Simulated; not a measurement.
# O, HSE06: a self-consistent calculation at fixed positions

Program: an electronic-structure code (development build), plane waves with its own PAW datasets. The system is an isolated atom, molecule or cluster in a periodic box.

## Input

Lengths are in Å, energies in eV and positions fractional. Keys for the starting density, mixing and convergence are left out.

```yaml
crystal:
  lattice:
    - [9.443341, 0.0, 0.0]
    - [0.0, 9.443341, 0.0]
    - [0.0, 0.0, 9.443341]
  atoms:
    - { symbol: O, position: [0.5, 0.5, 0.5], spin: 2.0 }
kpoints:
  mp_grid: { grid: [1, 1, 1], shift: [0, 0, 0] }
magnetization:
  spin_polarized: true
scf:
  occupations: { method: fermi_dirac }
hamiltonian:
  pseudopotentials: { kind: paw }
  xc: hse06
basis:
  ecutwfc: 420
```

## Result

- Free energy: -561.9549 eV per cell, -561.9549 eV per atom (its zero depends on the PAW datasets)
- Energy extrapolated to zero smearing: -561.9549 eV per cell
- Valence electrons: 6
- k-points at the start of the run: 1
- Spin: collinear
- Total spin moment of the cell: about 2.0 μB

Electrons near each atom are the smooth valence density's integral over a sphere (radii in Å: O 0.95). The spheres may overlap, only waves up to 11 Å⁻¹ are summed, and the values aren't ionic charges. The spin moments are the program's own, from other spheres that don't overlap.

| Atom | Electrons | Spin moment, μB |
|---|---|---|
| O 1 | 5.04 | 2.00 |

Long-wave Fourier components of the smooth valence density, as its integral over the cell times exp(-iG·r), in electrons:

| h k l | d, Å | Re | Im |
|---|---|---|---|
| 0 0 1 | 9.443 | -5.77 | 0.00 |
| 0 1 0 | 9.443 | -5.76 | 0.00 |
| 1 0 0 | 9.443 | -5.79 | 0.00 |
| 0 1 1 | 6.678 | 5.49 | 0.00 |
| 0 1 -1 | 6.678 | 5.59 | 0.00 |
| 1 0 1 | 6.678 | 5.55 | 0.00 |
| 1 0 -1 | 6.678 | 5.58 | 0.00 |
| 1 1 0 | 6.678 | 5.54 | 0.00 |
| 1 -1 0 | 6.678 | 5.58 | 0.00 |
| 1 1 1 | 5.452 | -5.27 | 0.00 |
| 1 1 -1 | 5.452 | -5.39 | 0.00 |
| 1 -1 1 | 5.452 | -5.40 | 0.00 |
| 1 -1 -1 | 5.452 | -5.34 | 0.00 |
| 0 0 2 | 4.722 | 5.15 | 0.00 |

This state isn't known to be the ground state.
